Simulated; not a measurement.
# Rh9La3, a composed functional: a self-consistent calculation at fixed positions

Program: an electronic-structure code (development build), plane waves with its own PAW datasets. The cell is strained, with displaced atoms. It was generated, and needn't be a real material.

## Input

Lengths are in Å, energies in eV and positions fractional. Keys for the starting density, mixing and convergence are left out.

```yaml
crystal:
  lattice:
    - [2.58979, 4.559664, -0.045571]
    - [-2.732807, 4.642235, -0.018057]
    - [-2.730699, 1.514097, 8.930433]
  atoms:
    - { symbol: Rh, position: [0.587308, 0.837017, 0.248244] }
    - { symbol: Rh, position: [0.578341, 0.327316, 0.250408] }
    - { symbol: Rh, position: [0.086643, 0.328387, 0.251635] }
    - { symbol: Rh, position: [0.427227, 0.155866, 0.75424] }
    - { symbol: Rh, position: [0.918855, 0.673671, 0.748495] }
    - { symbol: Rh, position: [0.424323, 0.662732, 0.755802] }
    - { symbol: La, position: [0.146134, 0.713163, 0.423487] }
    - { symbol: La, position: [0.858559, 0.284986, 0.569387] }
    - { symbol: Rh, position: [0.498132, 0.008872, 0.497019] }
    - { symbol: Rh, position: [0.344995, 0.328872, 0.999999] }
    - { symbol: Rh, position: [0.667809, 0.672512, 0.001486] }
    - { symbol: La, position: [0.990271, 0.006806, 0.996543] }
kpoints:
  mp_grid: { grid: [4, 4, 2], shift: [0.5, 0.0, 0.0] }
magnetization:
  spin_polarized: false
scf:
  occupations: { method: fermi_dirac }
  lower_state_search: "off"
hamiltonian:
  pseudopotentials: { kind: paw }
  xc: { exchange: rpbe, correlation: lyp }
basis:
  ecutwfc: 420
```

## Result

- Free energy: -76436.3723 eV per cell, -6369.6977 eV per atom (its zero depends on the PAW datasets)
- Energy extrapolated to zero smearing: -76436.1740 eV per cell
- Valence electrons: 186
- k-points at the start of the run: 16
- Spin: not polarised

Electrons near each atom are the smooth valence density's integral over a sphere (radii in Å: Rh 1.40, La 1.40). The spheres may overlap, only waves up to 11 Å⁻¹ are summed, and the values aren't ionic charges.

| Atom | Electrons |
|---|---|
| Rh 1 | 16.39 |
| Rh 2 | 16.42 |
| Rh 3 | 16.42 |
| Rh 4 | 16.38 |
| Rh 5 | 16.39 |
| Rh 6 | 16.38 |
| La 7 | 8.40 |
| La 8 | 8.39 |
| Rh 9 | 16.41 |
| Rh 10 | 16.31 |
| Rh 11 | 16.31 |
| La 12 | 8.27 |

Long-wave Fourier components of the smooth valence density, as its integral over the cell times exp(-iG·r), in electrons:

| h k l | d, Å | Re | Im |
|---|---|---|---|
| 0 0 1 | 8.926 | 9.23 | -0.64 |
| 0 1 1 | 4.601 | -36.3 | 0.96 |
| 1 1 0 | 4.543 | -36.5 | 2.92 |
| 1 0 0 | 4.469 | -37.7 | 1.61 |
| 0 0 2 | 4.463 | -26.1 | 2.44 |
| 0 1 0 | 4.406 | -7.10 | -1.02 |
| 1 1 1 | 4.331 | -8.89 | 1.36 |
| 1 0 -1 | 4.324 | -10.1 | 0.92 |
| 0 1 2 | 3.834 | 7.51 | -0.87 |
| 1 1 -1 | 3.816 | 7.52 | -1.06 |
| 1 0 1 | 3.732 | 5.01 | 0.65 |
| 0 1 -1 | 3.515 | 1.28 | 0.92 |
| 1 0 -2 | 3.493 | -1.94 | 1.31 |
| 1 1 2 | 3.465 | -0.12 | -0.02 |

This state isn't known to be the ground state.
